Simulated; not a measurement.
# Na6Mo2O6N2, a composed functional: a self-consistent calculation at fixed positions

Program: an electronic-structure code (development build), plane waves with its own PAW datasets. The cell is a slab in vacuum. It was generated, and needn't be a real material.

## Input

Lengths are in Å, energies in eV and positions fractional. Keys for the starting density, mixing and convergence are left out.

```yaml
crystal:
  lattice:
    - [6.986539, 0.0, 0.0]
    - [-0.109128, -5.478823, 0.0]
    - [0.0, 0.0, 17.09471]
  atoms:
    - { symbol: Na, position: [0.239233, 0.985716, 0.11667] }
    - { symbol: Na, position: [0.254185, 0.483707, 0.243957] }
    - { symbol: Na, position: [0.75644, 0.983687, 0.115445] }
    - { symbol: Na, position: [0.739387, 0.485401, 0.244016] }
    - { symbol: Mo, position: [0.993641, 0.998469, 0.300203] }
    - { symbol: Mo, position: [0.498585, 0.507347, 0.061775] }
    - { symbol: O, position: [0.197432, 0.903762, 0.248686] }
    - { symbol: O, position: [0.293454, 0.403161, 0.109782] }
    - { symbol: O, position: [0.787829, 0.901287, 0.246951] }
    - { symbol: O, position: [0.703816, 0.398746, 0.111956] }
    - { symbol: Na, position: [0.492629, 0.982911, 0.300153] }
    - { symbol: Na, position: [0.997165, 0.479932, 0.058515] }
    - { symbol: "N", position: [0.500884, 0.820048, 0.061466] }
    - { symbol: "N", position: [0.998489, 0.324319, 0.2995] }
    - { symbol: O, position: [0.008494, 0.897406, 0.037558] }
    - { symbol: O, position: [0.496505, 0.394991, 0.323507] }
kpoints:
  mp_grid: { grid: [3, 4, 1], shift: [0.0, 0.0, 0.0] }
magnetization:
  spin_polarized: false
scf:
  occupations: { method: fermi_dirac }
  lower_state_search: "off"
hamiltonian:
  pseudopotentials: { kind: paw }
  xc: { exchange: { rpw86: 0.49, b88: 0.51 }, correlation: lyp }
basis:
  ecutwfc: 420
```

## Result

- Free energy: -23126.0842 eV per cell, -1445.3803 eV per atom (its zero depends on the PAW datasets)
- Energy extrapolated to zero smearing: -23125.8515 eV per cell
- Valence electrons: 128
- k-points at the start of the run: 7
- Spin: not polarised

Electrons near each atom are the smooth valence density's integral over a sphere (radii in Å: Na 1.40, Mo 1.40, O 0.95, N 1.02). The spheres may overlap, only waves up to 11 Å⁻¹ are summed, and the values aren't ionic charges.

| Atom | Electrons |
|---|---|
| Na 1 | 8.55 |
| Na 2 | 8.52 |
| Na 3 | 8.53 |
| Na 4 | 8.53 |
| Mo 5 | 13.83 |
| Mo 6 | 14.07 |
| O 7 | 5.76 |
| O 8 | 5.79 |
| O 9 | 5.75 |
| O 10 | 5.75 |
| Na 11 | 8.37 |
| Na 12 | 8.36 |
| N 13 | 5.00 |
| N 14 | 4.86 |
| O 15 | 5.42 |
| O 16 | 5.42 |

Long-wave Fourier components of the smooth valence density, as its integral over the cell times exp(-iG·r), in electrons:

| h k l | d, Å | Re | Im |
|---|---|---|---|
| 0 0 1 | 17.095 | 43.3 | -92.2 |
| 0 0 2 | 8.547 | -25.1 | -30.6 |
| 1 0 0 | 6.985 | 0.14 | -0.10 |
| 1 0 1 | 6.466 | -3.43 | -1.86 |
| 1 0 -1 | 6.466 | -3.67 | 1.50 |
| 0 0 3 | 5.698 | 22.3 | -6.11 |
| 0 1 0 | 5.479 | 0.02 | 0.33 |
| 1 0 2 | 5.409 | -5.82 | 4.79 |
| 1 0 -2 | 5.409 | -5.98 | -5.62 |
| 0 1 1 | 5.217 | -11.9 | 1.14 |
| 0 1 -1 | 5.217 | -7.21 | 10.2 |
| 0 1 2 | 4.613 | -7.31 | 13.6 |
| 0 1 -2 | 4.613 | -15.1 | -4.72 |
| 1 0 3 | 4.415 | 2.72 | 9.94 |

This state isn't known to be the ground state.
